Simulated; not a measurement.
# HCl6, PBE: a self-consistent calculation at fixed positions

Program: an electronic-structure code (development build), plane waves with its own PAW datasets. The cell is a known structure type with other elements put in, at an estimated volume. It was generated, and needn't be a real material.

## Input

Lengths are in Å, energies in eV and positions fractional. Keys for the starting density, mixing and convergence are left out.

```yaml
crystal:
  lattice:
    - [3.023893, 5.237534, 0.0]
    - [-3.023893, 5.237534, 0.0]
    - [-3.023893, 1.745841, 5.523274]
  atoms:
    - { symbol: H, position: [0.0, 0.0, 0.0] }
    - { symbol: Cl, position: [0.375, 0.84, 0.24] }
    - { symbol: Cl, position: [0.785, 0.135, 0.24] }
    - { symbol: Cl, position: [0.08, 0.545, 0.24] }
    - { symbol: Cl, position: [0.625, 0.16, 0.76] }
    - { symbol: Cl, position: [0.215, 0.865, 0.76] }
    - { symbol: Cl, position: [0.92, 0.455, 0.76] }
kpoints:
  mp_grid: { grid: [4, 4, 3], shift: [0.0, 0.5, 0.5] }
magnetization:
  spin_polarized: false
scf:
  occupations: { method: methfessel_paxton, width: 0.0214 }
  lower_state_search: "off"
hamiltonian:
  pseudopotentials: { kind: paw }
  xc: pbe
basis:
  ecutwfc: 420
```

## Result

- Free energy: -6486.4347 eV per cell, -926.6335 eV per atom (its zero depends on the PAW datasets)
- Energy extrapolated to zero smearing: -6486.4348 eV per cell
- Valence electrons: 43
- k-points at the start of the run: 24
- Spin: not polarised

Electrons near each atom are the smooth valence density's integral over a sphere (radii in Å: H 0.66, Cl 1.28). The spheres may overlap, only waves up to 11 Å⁻¹ are summed, and the values aren't ionic charges.

| Atom | Electrons |
|---|---|
| H 1 | 0.35 |
| Cl 2 | 5.87 |
| Cl 3 | 5.87 |
| Cl 4 | 5.87 |
| Cl 5 | 5.87 |
| Cl 6 | 5.87 |
| Cl 7 | 5.87 |

Long-wave Fourier components of the smooth valence density, as its integral over the cell times exp(-iG·r), in electrons:

| h k l | d, Å | Re | Im |
|---|---|---|---|
| 0 0 1 | 5.523 | 2.88 | 0.00 |
| 1 0 0 | 4.994 | 4.86 | 0.00 |
| 0 1 1 | 4.994 | 4.86 | 0.00 |
| 1 1 0 | 4.994 | 4.86 | 0.00 |
| 0 1 0 | 4.427 | 3.02 | 0.00 |
| 1 0 -1 | 4.427 | 3.02 | 0.00 |
| 1 1 1 | 4.427 | 3.02 | 0.00 |
| 1 0 1 | 3.249 | -0.91 | 0.00 |
| 1 1 -1 | 3.249 | -0.91 | 0.00 |
| 0 1 2 | 3.249 | -0.91 | 0.00 |
| 1 -1 -1 | 3.024 | -9.16 | 0.00 |
| 1 2 1 | 3.024 | -9.16 | 0.00 |
| 2 1 0 | 3.024 | -9.16 | 0.00 |
| 0 1 -1 | 2.800 | -1.78 | 0.00 |

This state isn't known to be the ground state.
